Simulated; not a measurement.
# O6La2Al2, r2SCAN: a self-consistent calculation at fixed positions

Program: an electronic-structure code (development build), plane waves with its own PAW datasets. The cell is a known structure type with other elements put in, then strained and with its atoms displaced. It was generated, and needn't be a real material. It carries a charge of -2 e.

## Input

Lengths are in Å, energies in eV and positions fractional. Keys for the starting density, mixing and convergence are left out.

```yaml
crystal:
  lattice:
    - [2.658649, 1.51093, 4.292344]
    - [-2.685001, 1.517323, 4.306309]
    - [-0.007639, -3.067754, 4.313384]
  atoms:
    - { symbol: O, position: [0.809883, 0.709576, 0.252902] }
    - { symbol: O, position: [0.18686, 0.817428, 0.709593] }
    - { symbol: O, position: [0.678775, 0.25097, 0.804796] }
    - { symbol: O, position: [0.218627, 0.272066, 0.753399] }
    - { symbol: O, position: [0.730981, 0.170246, 0.307755] }
    - { symbol: O, position: [0.296788, 0.764051, 0.197662] }
    - { symbol: La, position: [0.247186, 0.261208, 0.233913] }
    - { symbol: La, position: [0.756234, 0.728387, 0.779695] }
    - { symbol: Al, position: [0.001792, 0.003284, 0.985254] }
    - { symbol: Al, position: [0.491592, 0.508236, 0.513631] }
kpoints:
  mp_grid: { grid: [4, 4, 4], shift: [0.0, 0.0, 0.5] }
magnetization:
  spin_polarized: false
scf:
  occupations: { method: fermi_dirac }
  lower_state_search: "off"
hamiltonian:
  pseudopotentials: { kind: paw }
  xc: r2scan
total_charge: -2
basis:
  ecutwfc: 500
```

## Result

- Free energy: -17006.0415 eV per cell, -1700.6042 eV per atom (its zero depends on the PAW datasets)
- Energy extrapolated to zero smearing: -17005.9724 eV per cell
- Valence electrons: 66
- k-points at the start of the run: 32
- Spin: not polarised

Electrons near each atom are the smooth valence density's integral over a sphere (radii in Å: O 0.95, La 1.40, Al 1.40). The spheres may overlap, only waves up to 11 Å⁻¹ are summed, and the values aren't ionic charges.

| Atom | Electrons |
|---|---|
| O 1 | 5.93 |
| O 2 | 5.97 |
| O 3 | 5.96 |
| O 4 | 5.95 |
| O 5 | 5.88 |
| O 6 | 5.92 |
| La 7 | 8.73 |
| La 8 | 8.74 |
| Al 9 | 4.67 |
| Al 10 | 3.77 |

Long-wave Fourier components of the smooth valence density, as the integral over the cell of the density times exp(-iG·r), in electrons:

| h k l | d, Å | Re | Im |
|---|---|---|---|
| 0 1 0 | 4.353 | 1.72 | 0.02 |
| 1 0 0 | 4.332 | 1.01 | -0.25 |
| 0 0 1 | 4.326 | 2.28 | 0.26 |
| 1 1 1 | 4.304 | -0.58 | 0.13 |
| 0 1 1 | 3.766 | -0.04 | 0.06 |
| 1 0 1 | 3.755 | -0.82 | 0.71 |
| 1 1 0 | 3.726 | -1.15 | 3.11 |
| 1 -1 0 | 2.672 | -0.34 | -3.87 |
| 0 1 -1 | 2.655 | -3.33 | 0.72 |
| 1 0 -1 | 2.649 | -2.62 | -1.21 |
| 1 2 1 | 2.648 | -0.24 | -2.23 |
| 1 1 2 | 2.647 | -0.96 | -2.61 |
| 2 1 1 | 2.635 | -1.18 | 4.11 |
| 0 2 1 | 2.275 | -8.47 | -0.17 |

This state isn't known to be the ground state.
